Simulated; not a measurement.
# Ge2O8Pt4, r2SCAN: a self-consistent calculation at fixed positions

Program: an electronic-structure code (development build), plane waves with its own PAW datasets. The cell is a known structure type with other elements put in, then strained and with its atoms displaced. It was generated, and needn't be a real material.

## Input

Lengths are in Å, energies in eV and positions fractional. Keys for the starting density, mixing and convergence are left out.

```yaml
crystal:
  lattice:
    - [0.009308, 4.230753, 4.19588]
    - [4.461087, -0.02858, 4.233768]
    - [4.414908, 4.222462, 0.017599]
  atoms:
    - { symbol: Ge, position: [0.010621, 0.985395, 0.996626] }
    - { symbol: Ge, position: [0.246698, 0.248084, 0.254256] }
    - { symbol: O, position: [0.3727, 0.365243, 0.3816] }
    - { symbol: O, position: [0.369906, 0.871611, 0.877039] }
    - { symbol: O, position: [0.393636, 0.360958, 0.877449] }
    - { symbol: O, position: [0.867429, 0.38353, 0.868669] }
    - { symbol: O, position: [0.859425, 0.38621, 0.375926] }
    - { symbol: O, position: [0.841745, 0.899007, 0.868874] }
    - { symbol: O, position: [0.383285, 0.88287, 0.352601] }
    - { symbol: O, position: [0.886595, 0.863978, 0.363493] }
    - { symbol: Pt, position: [0.601109, 0.625321, 0.637698] }
    - { symbol: Pt, position: [0.119681, 0.640578, 0.607075] }
    - { symbol: Pt, position: [0.621803, 0.614492, 0.137568] }
    - { symbol: Pt, position: [0.620175, 0.115608, 0.636255] }
kpoints:
  mp_grid: { grid: [4, 4, 4], shift: [0.0, 0.0, 0.0] }
magnetization:
  spin_polarized: false
scf:
  occupations: { method: fermi_dirac }
  lower_state_search: "off"
hamiltonian:
  pseudopotentials: { kind: paw }
  xc: r2scan
basis:
  ecutwfc: 500
```

## Result

- Free energy: -63283.4592 eV per cell, -4520.2471 eV per atom (its zero depends on the PAW datasets)
- Energy extrapolated to zero smearing: -63283.2902 eV per cell
- Valence electrons: 148
- k-points at the start of the run: 36
- Spin: not polarised

Electrons near each atom are the smooth valence density's integral over a sphere (radii in Å: Ge 1.40, O 0.95, Pt 1.40). The spheres may overlap, only waves up to 11 Å⁻¹ are summed, and the values aren't ionic charges.

| Atom | Electrons |
|---|---|
| Ge 1 | 14.04 |
| Ge 2 | 14.01 |
| O 3 | 5.74 |
| O 4 | 5.79 |
| O 5 | 5.74 |
| O 6 | 5.66 |
| O 7 | 5.72 |
| O 8 | 5.77 |
| O 9 | 5.74 |
| O 10 | 5.75 |
| Pt 11 | 17.19 |
| Pt 12 | 17.11 |
| Pt 13 | 17.20 |
| Pt 14 | 17.30 |

Long-wave Fourier components of the smooth valence density, as its integral over the cell times exp(-iG·r), in electrons:

| h k l | d, Å | Re | Im |
|---|---|---|---|
| 0 1 0 | 4.997 | -7.46 | 10.5 |
| 1 1 1 | 4.952 | -8.80 | -8.32 |
| 1 0 0 | 4.938 | -11.9 | 7.81 |
| 0 0 1 | 4.927 | -9.19 | 8.34 |
| 0 1 1 | 4.433 | 1.68 | 1.45 |
| 1 0 1 | 4.241 | -2.93 | -0.64 |
| 1 1 0 | 4.206 | 2.19 | 0.12 |
| 1 -1 0 | 3.077 | 18.7 | -2.80 |
| 1 2 1 | 3.071 | 19.2 | 0.98 |
| 1 1 2 | 3.051 | 19.0 | 2.93 |
| 1 0 -1 | 3.032 | 18.7 | 3.63 |
| 0 1 -1 | 2.993 | 18.9 | -3.07 |
| 2 1 1 | 2.979 | 19.3 | -5.13 |
| 0 2 1 | 2.666 | 24.4 | 23.9 |

This state isn't known to be the ground state.
